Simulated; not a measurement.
# Sn2As8, RPBE with spin-orbit coupling: a self-consistent calculation at fixed positions

Program: an electronic-structure code (development build), plane waves with its own PAW datasets. The cell is a known structure type with other elements put in, at an estimated volume. It was generated, and needn't be a real material.

## Input

Lengths are in Å, energies in eV and positions fractional. Keys for the starting density, mixing and convergence are left out.

```yaml
crystal:
  lattice:
    - [0.0, 5.917147, 0.0]
    - [5.77365, -2.958573, 0.0]
    - [-0.199331, 2.958573, -9.938127]
  atoms:
    - { symbol: Sn, position: [0.9258, 0.75, 0.75] }
    - { symbol: Sn, position: [0.0742, 0.25, 0.25] }
    - { symbol: As, position: [0.9698, 0.4509, 0.8035] }
    - { symbol: As, position: [0.3224, 0.0491, 0.6965] }
    - { symbol: As, position: [0.0302, 0.5491, 0.1965] }
    - { symbol: As, position: [0.6776, 0.9509, 0.3035] }
    - { symbol: As, position: [0.7493, 0.6467, 0.5765] }
    - { symbol: As, position: [0.6791, 0.8533, 0.9235] }
    - { symbol: As, position: [0.2507, 0.3533, 0.4235] }
    - { symbol: As, position: [0.3209, 0.1467, 0.0765] }
kpoints:
  mp_grid: { grid: [4, 3, 2], shift: [0.5, 0.0, 0.5] }
magnetization:
  noncollinear: true
  spin_orbit: true
scf:
  occupations: { method: gaussian, width: 0.0126 }
hamiltonian:
  pseudopotentials: { kind: paw_fr }
  xc: rpbe
basis:
  ecutwfc: 420
```

## Result

- Free energy: -50946.5957 eV per cell, -5094.6596 eV per atom (its zero depends on the PAW datasets)
- Energy extrapolated to zero smearing: -50946.5956 eV per cell
- Valence electrons: 148
- k-points at the start of the run: 12
- Spin: spinor wavefunctions, with every site's spin moment under 0.01 μB

Electrons near each atom are the smooth valence density's integral over a sphere (radii in Å: Sn 1.40, As 1.40). The spheres may overlap, only waves up to 11 Å⁻¹ are summed, and the values aren't ionic charges.

| Atom | Electrons |
|---|---|
| Sn 1 | 13.34 |
| Sn 2 | 13.34 |
| As 3 | 13.88 |
| As 4 | 13.88 |
| As 5 | 13.88 |
| As 6 | 13.88 |
| As 7 | 13.93 |
| As 8 | 13.93 |
| As 9 | 13.93 |
| As 10 | 13.93 |

Long-wave Fourier components of the smooth valence density, as its integral over the cell times exp(-iG·r), in electrons:

| h k l | d, Å | Re | Im |
|---|---|---|---|
| 1 0 0 | 5.102 | 22.7 | 0.00 |
| 1 -1 1 | 5.102 | 22.7 | 0.00 |
| 1 0 1 | 5.079 | -13.1 | 0.00 |
| 1 -1 0 | 5.079 | 13.1 | 0.00 |
| 0 1 -1 | 5.036 | 37.7 | 0.00 |
| 0 0 2 | 4.969 | -32.8 | 0.00 |
| 0 1 1 | 4.949 | -15.1 | 0.00 |
| 1 0 -1 | 4.141 | 16.2 | 0.00 |
| 1 -1 2 | 4.141 | -16.2 | 0.00 |
| 1 0 2 | 4.104 | -48.1 | 0.00 |
| 1 -1 -1 | 4.104 | -48.1 | 0.00 |
| 1 1 0 | 3.193 | -77.1 | 0.00 |
| 1 -2 1 | 3.193 | 77.1 | 0.00 |
| 1 0 -2 | 3.187 | -16.9 | 0.00 |

This state isn't known to be the ground state.
